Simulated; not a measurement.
# Cs2Ag6Se4, r2SCAN: a self-consistent calculation at fixed positions

Program: an electronic-structure code (development build), plane waves with its own PAW datasets. The cell is a known structure type with other elements put in, at an estimated volume, with no exact symmetry. It was generated, and needn't be a real material.

## Input

Lengths are in Å, energies in eV and positions fractional. Keys for the starting density, mixing and convergence are left out.

```yaml
crystal:
  lattice:
    - [0.06598735, 4.44562638, 0.08842687]
    - [8.56164577, -2.09843076, -0.12656829]
    - [3.67345442, -0.11524718, -8.25658094]
  atoms:
    - { symbol: Cs, position: [0.13729, 0.276757, 0.954716] }
    - { symbol: Cs, position: [0.871387, 0.723246, 0.055951] }
    - { symbol: Ag, position: [0.581631, 0.185852, 0.36616] }
    - { symbol: Ag, position: [0.437804, 0.825289, 0.635301] }
    - { symbol: Se, position: [0.541659, 0.047553, 0.760847] }
    - { symbol: Se, position: [0.485962, 0.951032, 0.246574] }
    - { symbol: Ag, position: [0.049064, 0.122931, 0.586366] }
    - { symbol: Ag, position: [0.961831, 0.884559, 0.402527] }
    - { symbol: Se, position: [0.230717, 0.395846, 0.301129] }
    - { symbol: Se, position: [0.814676, 0.609371, 0.672481] }
    - { symbol: Ag, position: [0.700724, 0.390784, 0.551974] }
    - { symbol: Ag, position: [0.309586, 0.628493, 0.438406] }
kpoints:
  mp_grid: { grid: [4, 3, 3], shift: [0.5, 0.5, 0.5] }
magnetization:
  spin_polarized: false
scf:
  occupations: { method: gaussian, width: 0.0146 }
  lower_state_search: "off"
hamiltonian:
  pseudopotentials: { kind: paw }
  xc: r2scan
basis:
  ecutwfc: 500
```

## Result

- Free energy: -78914.1720 eV per cell, -6576.1810 eV per atom (its zero depends on the PAW datasets)
- Energy extrapolated to zero smearing: -78914.1720 eV per cell
- Valence electrons: 196
- k-points at the start of the run: 18
- Spin: not polarised

Electrons near each atom are the smooth valence density's integral over a sphere (radii in Å: Cs 1.40, Ag 1.40, Se 1.40). The spheres may overlap, only waves up to 11 Å⁻¹ are summed, and the values aren't ionic charges.

| Atom | Electrons |
|---|---|
| Cs 1 | 6.70 |
| Cs 2 | 6.69 |
| Ag 3 | 18.08 |
| Ag 4 | 18.03 |
| Se 5 | 15.08 |
| Se 6 | 15.15 |
| Ag 7 | 18.10 |
| Ag 8 | 18.17 |
| Se 9 | 15.04 |
| Se 10 | 15.08 |
| Ag 11 | 18.06 |
| Ag 12 | 18.05 |

Long-wave Fourier components of the smooth valence density, as the integral over the cell of the density times exp(-iG·r), in electrons:

| h k l | d, Å | Re | Im |
|---|---|---|---|
| 0 0 1 | 8.216 | -83.3 | -3.45 |
| 0 1 0 | 7.814 | 17.8 | 0.95 |
| 0 1 1 | 7.406 | -5.18 | -0.53 |
| 0 1 -1 | 4.759 | 7.32 | -2.60 |
| 0 1 2 | 4.485 | -8.66 | 3.02 |
| 1 0 0 | 4.322 | -20.6 | 2.09 |
| 0 2 1 | 4.287 | 24.3 | 2.51 |
| 1 -1 0 | 4.224 | -18.0 | 0.90 |
| 0 0 2 | 4.108 | -4.40 | 0.00 |
| 1 -1 -1 | 4.011 | -5.48 | 5.69 |
| 1 0 1 | 3.950 | -15.3 | -0.18 |
| 0 2 0 | 3.907 | 3.61 | 0.94 |
| 1 0 -1 | 3.711 | 24.3 | -4.22 |
| 0 2 2 | 3.703 | -28.8 | -5.29 |

This state isn't known to be the ground state.
